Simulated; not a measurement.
# Li2O8P2Ni2, PBE: a self-consistent calculation at fixed positions

Program: an electronic-structure code (development build), plane waves with its own PAW datasets. The cell is strained, with displaced atoms. It was generated, and needn't be a real material.

## Input

Lengths are in Å, energies in eV and positions fractional. Keys for the starting density, mixing and convergence are left out.

```yaml
crystal:
  lattice:
    - [2.635178, 3.976689, -0.003781]
    - [2.627055, -3.971334, -0.017209]
    - [0.023991, -0.010118, -6.028882]
  atoms:
    - { symbol: Li, position: [0.687499, 0.337902, 0.754535] }
    - { symbol: Li, position: [0.322112, 0.684714, 0.25056] }
    - { symbol: O, position: [0.252079, 0.753934, 0.953723] }
    - { symbol: O, position: [0.743177, 0.238986, 0.458399] }
    - { symbol: O, position: [0.743014, 0.245171, 0.048123] }
    - { symbol: O, position: [0.258128, 0.756642, 0.545354] }
    - { symbol: P, position: [0.356898, 0.651785, 0.760151] }
    - { symbol: P, position: [0.669706, 0.356809, 0.244831] }
    - { symbol: O, position: [0.698535, 0.766664, 0.745408] }
    - { symbol: O, position: [0.311867, 0.235297, 0.241483] }
    - { symbol: O, position: [0.759213, 0.691202, 0.254111] }
    - { symbol: O, position: [0.235268, 0.301059, 0.758333] }
    - { symbol: Ni, position: [0.008331, 0.001044, 0.998447] }
    - { symbol: Ni, position: [0.002537, 0.004883, 0.501006] }
kpoints:
  mp_grid: { grid: [4, 4, 3], shift: [0.0, 0.0, 0.5] }
magnetization:
  spin_polarized: false
scf:
  occupations: { method: fermi_dirac }
  lower_state_search: "off"
hamiltonian:
  pseudopotentials: { kind: paw }
  xc: pbe
basis:
  ecutwfc: 420
```

## Result

- Free energy: -18142.3470 eV per cell, -1295.8819 eV per atom (its zero depends on the PAW datasets)
- Energy extrapolated to zero smearing: -18142.1897 eV per cell
- Valence electrons: 100
- k-points at the start of the run: 26
- Spin: not polarised

Electrons near each atom are the smooth valence density's integral over a sphere (radii in Å: Li 1.40, O 0.95, P 1.39, Ni 1.38). The spheres may overlap, only waves up to 11 Å⁻¹ are summed, and the values aren't ionic charges.

| Atom | Electrons |
|---|---|
| Li 1 | 3.71 |
| Li 2 | 3.69 |
| O 3 | 6.07 |
| O 4 | 5.98 |
| O 5 | 6.09 |
| O 6 | 5.95 |
| P 7 | 10.74 |
| P 8 | 11.04 |
| O 9 | 5.97 |
| O 10 | 5.89 |
| O 11 | 5.98 |
| O 12 | 5.93 |
| Ni 13 | 17.76 |
| Ni 14 | 17.70 |

Long-wave Fourier components of the smooth valence density, as its integral over the cell times exp(-iG·r), in electrons:

| h k l | d, Å | Re | Im |
|---|---|---|---|
| 0 0 1 | 6.029 | 0.59 | 0.30 |
| 1 0 0 | 4.392 | 22.2 | -0.64 |
| 0 1 0 | 4.383 | 23.8 | -0.43 |
| 1 -1 0 | 3.974 | 23.7 | -0.75 |
| 0 1 1 | 3.560 | -6.33 | -0.08 |
| 1 0 1 | 3.558 | 5.95 | -0.75 |
| 1 0 -1 | 3.542 | -5.94 | -1.88 |
| 0 1 -1 | 3.531 | 5.43 | -0.70 |
| 1 -1 -1 | 3.323 | 8.68 | -1.77 |
| 1 -1 1 | 3.313 | -8.25 | -0.53 |
| 0 0 2 | 3.014 | 17.6 | -0.01 |
| 1 1 0 | 2.631 | 31.5 | -1.76 |
| 0 1 2 | 2.494 | 29.3 | -0.85 |
| 1 0 2 | 2.491 | 29.1 | -0.69 |

This state isn't known to be the ground state.
